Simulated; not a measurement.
# Pb10Li2Tm4, r2SCAN: a self-consistent calculation at fixed positions

Program: an electronic-structure code (development build), plane waves with its own PAW datasets. The cell is a known structure type with other elements put in, at an estimated volume. It was generated, and needn't be a real material.

## Input

Lengths are in Å, energies in eV and positions fractional. Keys for the starting density, mixing and convergence are left out.

```yaml
crystal:
  lattice:
    - [0.0, 6.699408, 0.0]
    - [7.870363, -3.349704, 0.0]
    - [0.710664, 0.0, -7.326937]
  atoms:
    - { symbol: Pb, position: [0.2891, 0.4392, 0.6852] }
    - { symbol: Pb, position: [0.8499, 0.5608, 0.8148] }
    - { symbol: Pb, position: [0.7109, 0.5608, 0.3148] }
    - { symbol: Pb, position: [0.1501, 0.4392, 0.1852] }
    - { symbol: Pb, position: [0.5312, 0.8172, 0.9267] }
    - { symbol: Pb, position: [0.714, 0.1828, 0.5733] }
    - { symbol: Pb, position: [0.4688, 0.1828, 0.0733] }
    - { symbol: Pb, position: [0.286, 0.8172, 0.4267] }
    - { symbol: Pb, position: [0.0682, 0.0, 0.75] }
    - { symbol: Pb, position: [0.9318, 0.0, 0.25] }
    - { symbol: Li, position: [0.5, 0.5, 0.0] }
    - { symbol: Li, position: [0.0, 0.5, 0.5] }
    - { symbol: Tm, position: [0.66897, 0.79288, 0.56761] }
    - { symbol: Tm, position: [0.87609, 0.20712, 0.93239] }
    - { symbol: Tm, position: [0.33103, 0.20712, 0.43239] }
    - { symbol: Tm, position: [0.12391, 0.79288, 0.06761] }
kpoints:
  mp_grid: { grid: [3, 3, 3], shift: [0.0, 0.5, 0.5] }
magnetization:
  spin_polarized: false
scf:
  occupations: { method: fermi_dirac, width: 0.0618 }
  lower_state_search: standard
hamiltonian:
  pseudopotentials: { kind: paw }
  xc: r2scan
basis:
  ecutwfc: 500
```

## Result

- Free energy: -171305.5006 eV per cell, -10706.5938 eV per atom (its zero depends on the PAW datasets)
- Energy extrapolated to zero smearing: -171305.2598 eV per cell
- Valence electrons: 238
- k-points at the start of the run: 10
- Spin: not polarised

Electrons near each atom are the smooth valence density's integral over a sphere (radii in Å: Pb 1.40, Li 1.40, Tm 1.40). The spheres may overlap, only waves up to 11 Å⁻¹ are summed, and the values aren't ionic charges.

| Atom | Electrons |
|---|---|
| Pb 1 | 12.17 |
| Pb 2 | 12.17 |
| Pb 3 | 12.17 |
| Pb 4 | 12.17 |
| Pb 5 | 12.16 |
| Pb 6 | 12.16 |
| Pb 7 | 12.16 |
| Pb 8 | 12.16 |
| Pb 9 | 12.22 |
| Pb 10 | 12.22 |
| Li 11 | 3.19 |
| Li 12 | 3.19 |
| Tm 13 | 21.13 |
| Tm 14 | 21.13 |
| Tm 15 | 21.13 |
| Tm 16 | 21.13 |

Long-wave Fourier components of the smooth valence density, as its integral over the cell times exp(-iG·r), in electrons:

| h k l | d, Å | Re | Im |
|---|---|---|---|
| 0 1 0 | 7.834 | 16.5 | 0.00 |
| 1 0 0 | 6.160 | 10.4 | 0.00 |
| 1 -1 0 | 6.160 | 10.4 | 0.00 |
| 1 0 1 | 4.806 | 5.81 | 0.00 |
| 1 -1 -1 | 4.806 | -5.81 | 0.00 |
| 1 0 -1 | 4.629 | 53.8 | 0.00 |
| 1 -1 1 | 4.629 | -53.8 | 0.00 |
| 1 1 0 | 4.119 | -0.99 | 0.00 |
| 1 -2 0 | 4.119 | -0.99 | 0.00 |
| 0 2 0 | 3.917 | -36.2 | 0.00 |
| 1 1 1 | 3.713 | 47.9 | 0.00 |
| 1 -2 -1 | 3.713 | -47.9 | 0.00 |
| 0 0 2 | 3.663 | 29.3 | 0.00 |
| 1 1 -1 | 3.479 | 23.1 | 0.00 |

This state isn't known to be the ground state.
